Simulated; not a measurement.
# CrN, PBEsol: a self-consistent calculation at fixed positions

Program: an electronic-structure code (development build), plane waves with its own PAW datasets. The cell matches entry 1008956 of the Crystallography Open Database, at 1.010 times its volume per atom.

## Input

Lengths are in Å, energies in eV and positions fractional. Keys for the starting density, mixing and convergence are left out.

```yaml
crystal:
  lattice:
    - [0.0, 2.081143, 2.081143]
    - [2.081143, 0.0, 2.081143]
    - [2.081143, 2.081143, 0.0]
  atoms:
    - { symbol: Cr, position: [0.0, 0.0, 0.0] }
    - { symbol: "N", position: [0.5, 0.5, 0.5] }
kpoints:
  mp_grid: { grid: [7, 7, 7], shift: [0.0, 0.0, 0.0] }
magnetization:
  spin_polarized: false
scf:
  occupations: { method: methfessel_paxton, width: 0.0169 }
  lower_state_search: "off"
hamiltonian:
  pseudopotentials: { kind: paw }
  xc: pbesol
basis:
  ecutwfc: 420
```

## Result

- Free energy: -3728.2432 eV per cell, -1864.1216 eV per atom (its zero depends on the PAW datasets)
- Energy extrapolated to zero smearing: -3728.2432 eV per cell
- Valence electrons: 19
- k-points at the start of the run: 20
- Spin: not polarised

Electrons near each atom are the smooth valence density's integral over a sphere (radii in Å: Cr 1.40, N 1.02). The spheres may overlap, only waves up to 11 Å⁻¹ are summed, and the values aren't ionic charges.

| Atom | Electrons |
|---|---|
| Cr 1 | 14.02 |
| N 2 | 4.95 |

Long-wave Fourier components of the smooth valence density, as its integral over the cell times exp(-iG·r), in electrons:

| h k l | d, Å | Re | Im |
|---|---|---|---|
| 0 0 1 | 2.403 | 5.20 | 0.00 |
| 0 1 0 | 2.403 | 5.20 | 0.00 |
| 1 0 0 | 2.403 | 5.20 | 0.00 |
| 1 1 1 | 2.403 | 5.20 | 0.00 |
| 0 1 1 | 2.081 | 9.04 | 0.00 |
| 1 0 1 | 2.081 | 9.04 | 0.00 |
| 1 1 0 | 2.081 | 9.04 | 0.00 |
| 0 1 -1 | 1.472 | 5.27 | 0.00 |
| 1 0 -1 | 1.472 | 5.27 | 0.00 |
| 1 1 2 | 1.472 | 5.27 | 0.00 |
| 1 2 1 | 1.472 | 5.27 | 0.00 |
| 1 -1 0 | 1.472 | 5.27 | 0.00 |
| 2 1 1 | 1.472 | 5.27 | 0.00 |
| 0 1 2 | 1.255 | 2.60 | 0.00 |

This state isn't known to be the ground state.
